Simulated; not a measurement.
# Pr3InO, a composed functional: a self-consistent calculation at fixed positions

Program: an electronic-structure code (development build), plane waves with its own PAW datasets. The cell matches entry 2215687 of the Crystallography Open Database, at 0.990 times its volume per atom.

## Input

Lengths are in Å, energies in eV and positions fractional. Keys for the starting density, mixing and convergence are left out.

```yaml
crystal:
  lattice:
    - [4.9658176, 0.0, 0.0]
    - [0.0, 4.9658176, 0.0]
    - [0.0, 0.0, 4.9658176]
  atoms:
    - { symbol: Pr, position: [0.0, 0.5, 0.5] }
    - { symbol: Pr, position: [0.5, 0.0, 0.5] }
    - { symbol: Pr, position: [0.5, 0.5, 0.0] }
    - { symbol: In, position: [0.0, 0.0, 0.0] }
    - { symbol: O, position: [0.5, 0.5, 0.5] }
kpoints:
  mp_grid: { grid: [4, 4, 4], shift: [0.0, 0.0, 0.0] }
magnetization:
  spin_polarized: false
scf:
  occupations: { method: fermi_dirac }
  lower_state_search: "off"
hamiltonian:
  pseudopotentials: { kind: paw }
  xc: { exchange: { slater: 0.74, rpw86: 0.26 }, correlation: vwn5 }
basis:
  ecutwfc: 420
```

## Result

- Free energy: -26585.3136 eV per cell, -5317.0627 eV per atom (its zero depends on the PAW datasets)
- Energy extrapolated to zero smearing: -26584.7288 eV per cell
- Valence electrons: 58
- k-points at the start of the run: 10
- Spin: not polarised

Electrons near each atom are the smooth valence density's integral over a sphere (radii in Å: Pr 1.40, In 1.40, O 0.95). The spheres may overlap, only waves up to 11 Å⁻¹ are summed, and the values aren't ionic charges.

| Atom | Electrons |
|---|---|
| Pr 1 | 10.52 |
| Pr 2 | 10.52 |
| Pr 3 | 10.52 |
| In 4 | 11.54 |
| O 5 | 5.66 |

Long-wave Fourier components of the smooth valence density, as its integral over the cell times exp(-iG·r), in electrons:

| h k l | d, Å | Re | Im |
|---|---|---|---|
| 0 0 1 | 4.966 | -4.10 | 0.00 |
| 0 1 0 | 4.966 | -4.10 | 0.00 |
| 1 0 0 | 4.966 | -4.10 | 0.00 |
| 0 1 1 | 3.511 | 6.63 | 0.00 |
| 0 1 -1 | 3.511 | 6.63 | 0.00 |
| 1 0 1 | 3.511 | 6.63 | 0.00 |
| 1 0 -1 | 3.511 | 6.63 | 0.00 |
| 1 1 0 | 3.511 | 6.63 | 0.00 |
| 1 -1 0 | 3.511 | 6.63 | 0.00 |
| 1 1 1 | 2.867 | 18.6 | 0.00 |
| 1 1 -1 | 2.867 | 18.6 | 0.00 |
| 1 -1 1 | 2.867 | 18.6 | 0.00 |
| 1 -1 -1 | 2.867 | 18.6 | 0.00 |
| 0 0 2 | 2.483 | 22.4 | 0.00 |

This state isn't known to be the ground state.
